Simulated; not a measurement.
# SbSn7, a composed functional: a self-consistent calculation at fixed positions

Program: an electronic-structure code (development build), plane waves with its own PAW datasets. The cell is a crystal's, with a point defect. It was generated, and needn't be a real material.

## Input

Lengths are in Å, energies in eV and positions fractional. Keys for the starting density, mixing and convergence are left out.

```yaml
crystal:
  lattice:
    - [-2.355116, 4.843403, 2.319045]
    - [4.789867, 0.13903, 4.439667]
    - [2.534491, 4.883749, -2.220361]
  atoms:
    - { symbol: Sb, position: [0.98807, 0.022439, 0.966739] }
    - { symbol: Sn, position: [0.01631, 0.582677, 0.979158] }
    - { symbol: Sn, position: [0.552405, 0.530341, 0.467526] }
    - { symbol: Sn, position: [0.533009, 0.71147, 0.989962] }
    - { symbol: Sn, position: [0.519995, 0.008748, 0.506124] }
    - { symbol: Sn, position: [0.396314, 0.160397, 0.043222] }
    - { symbol: Sn, position: [0.98159, 0.214717, 0.531703] }
    - { symbol: Sn, position: [0.005096, 0.782521, 0.386756] }
kpoints:
  mp_grid: { grid: [4, 3, 3], shift: [0.5, 0.5, 0.0] }
magnetization:
  spin_polarized: false
scf:
  occupations: { method: fermi_dirac }
  lower_state_search: "off"
hamiltonian:
  pseudopotentials: { kind: paw }
  xc: { exchange: r2scan, correlation: pbesol }
basis:
  ecutwfc: 500
```

## Result

- Free energy: -48839.1568 eV per cell, -6104.8946 eV per atom (its zero depends on the PAW datasets)
- Energy extrapolated to zero smearing: -48839.0950 eV per cell
- Valence electrons: 113
- k-points at the start of the run: 18
- Spin: not polarised

Electrons near each atom are the smooth valence density's integral over a sphere (radii in Å: Sb 1.40, Sn 1.40). The spheres may overlap, only waves up to 11 Å⁻¹ are summed, and the values aren't ionic charges.

| Atom | Electrons |
|---|---|
| Sb 1 | 13.26 |
| Sn 2 | 12.25 |
| Sn 3 | 12.17 |
| Sn 4 | 12.20 |
| Sn 5 | 12.17 |
| Sn 6 | 12.23 |
| Sn 7 | 12.20 |
| Sn 8 | 12.29 |

Long-wave Fourier components of the smooth valence density, as its integral over the cell times exp(-iG·r), in electrons:

| h k l | d, Å | Re | Im |
|---|---|---|---|
| 0 1 0 | 6.509 | 11.3 | 7.39 |
| 0 0 1 | 5.515 | 3.39 | -5.42 |
| 1 0 0 | 5.466 | 4.02 | 1.25 |
| 1 0 1 | 4.860 | 3.54 | -8.02 |
| 0 1 1 | 4.396 | 6.40 | 7.12 |
| 1 -1 0 | 4.267 | 9.69 | -3.40 |
| 1 1 0 | 4.109 | -1.86 | -4.33 |
| 0 1 -1 | 4.041 | -4.94 | 4.81 |
| 1 1 1 | 3.973 | -1.75 | 4.12 |
| 1 -1 1 | 3.820 | -7.27 | -6.09 |
| 1 0 -1 | 3.326 | 5.81 | -10.0 |
| 0 2 0 | 3.254 | 2.96 | -26.5 |
| 1 -1 -1 | 3.056 | 13.5 | -1.45 |
| 1 0 2 | 2.924 | -6.94 | 11.8 |

This state isn't known to be the ground state.
